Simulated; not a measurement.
# N6Th3Li6, a composed functional: a self-consistent calculation at fixed positions

Program: an electronic-structure code (development build), plane waves with its own PAW datasets. The cell is strained, with displaced atoms. It was generated, and needn't be a real material.

## Input

Lengths are in Å, energies in eV and positions fractional. Keys for the starting density, mixing and convergence are left out.

```yaml
crystal:
  lattice:
    - [3.230384, 5.591995, -0.012548]
    - [-3.21606, 5.583725, 0.00389]
    - [-0.014251, -0.004334, 5.618955]
  atoms:
    - { symbol: "N", position: [0.353152, 0.665065, 0.264808] }
    - { symbol: "N", position: [0.990407, 0.322767, 0.265574] }
    - { symbol: "N", position: [0.677623, 0.951045, 0.273406] }
    - { symbol: "N", position: [0.694161, 0.299285, 0.752536] }
    - { symbol: "N", position: [0.996188, 0.650828, 0.717458] }
    - { symbol: "N", position: [0.372285, 0.018467, 0.733452] }
    - { symbol: Th, position: [0.023972, 0.021767, 0.983535] }
    - { symbol: Th, position: [0.327243, 0.338848, 0.00289] }
    - { symbol: Th, position: [0.648991, 0.688876, 0.95088] }
    - { symbol: Li, position: [0.366955, 0.664432, 0.636301] }
    - { symbol: Li, position: [0.977388, 0.361031, 0.624791] }
    - { symbol: Li, position: [0.684065, 0.962093, 0.62192] }
    - { symbol: Li, position: [0.648439, 0.32807, 0.360187] }
    - { symbol: Li, position: [0.054797, 0.6294, 0.384003] }
    - { symbol: Li, position: [0.311941, 0.029784, 0.365737] }
kpoints:
  mp_grid: { grid: [3, 3, 3], shift: [0.0, 0.0, 0.5] }
magnetization:
  spin_polarized: false
scf:
  occupations: { method: fermi_dirac, width: 0.0868 }
  lower_state_search: "off"
hamiltonian:
  pseudopotentials: { kind: paw }
  xc:
    exchange: { pbe: { weight: 1.0, kappa: 1.23, mu: 0.2042 } }
    correlation: { pbe: { weight: 1.0, beta: 0.0552 } }
basis:
  ecutwfc: 420
```

## Result

- Free energy: -43219.6277 eV per cell, -2881.3085 eV per atom (its zero depends on the PAW datasets)
- Energy extrapolated to zero smearing: -43219.6273 eV per cell
- Valence electrons: 84
- k-points at the start of the run: 14
- Spin: not polarised

Electrons near each atom are the smooth valence density's integral over a sphere (radii in Å: N 1.02, Th 1.40, Li 1.40). The spheres may overlap, only waves up to 11 Å⁻¹ are summed, and the values aren't ionic charges.

| Atom | Electrons |
|---|---|
| N 1 | 4.71 |
| N 2 | 4.74 |
| N 3 | 4.64 |
| N 4 | 4.77 |
| N 5 | 4.76 |
| N 6 | 4.86 |
| Th 7 | 8.63 |
| Th 8 | 8.59 |
| Th 9 | 8.70 |
| Li 10 | 3.12 |
| Li 11 | 3.46 |
| Li 12 | 3.69 |
| Li 13 | 3.08 |
| Li 14 | 3.35 |
| Li 15 | 3.32 |

Long-wave Fourier components of the smooth valence density, as its integral over the cell times exp(-iG·r), in electrons:

| h k l | d, Å | Re | Im |
|---|---|---|---|
| 0 0 1 | 5.619 | 11.4 | 3.03 |
| 1 0 0 | 5.590 | -1.26 | -0.27 |
| 1 1 0 | 5.588 | -3.10 | -2.80 |
| 0 1 0 | 5.578 | 0.35 | -0.42 |
| 1 0 -1 | 3.973 | 2.04 | -0.97 |
| 0 1 1 | 3.966 | 0.23 | -1.31 |
| 1 1 -1 | 3.965 | 1.00 | -0.14 |
| 1 1 1 | 3.959 | 1.53 | -3.85 |
| 1 0 1 | 3.953 | -3.83 | -1.72 |
| 0 1 -1 | 3.951 | 1.70 | -1.82 |
| 2 1 0 | 3.229 | -1.67 | -0.66 |
| 1 -1 0 | 3.223 | -3.46 | 4.01 |
| 1 2 0 | 3.222 | -5.36 | -4.08 |
| 0 0 2 | 2.809 | -10.2 | 2.92 |

This state isn't known to be the ground state.
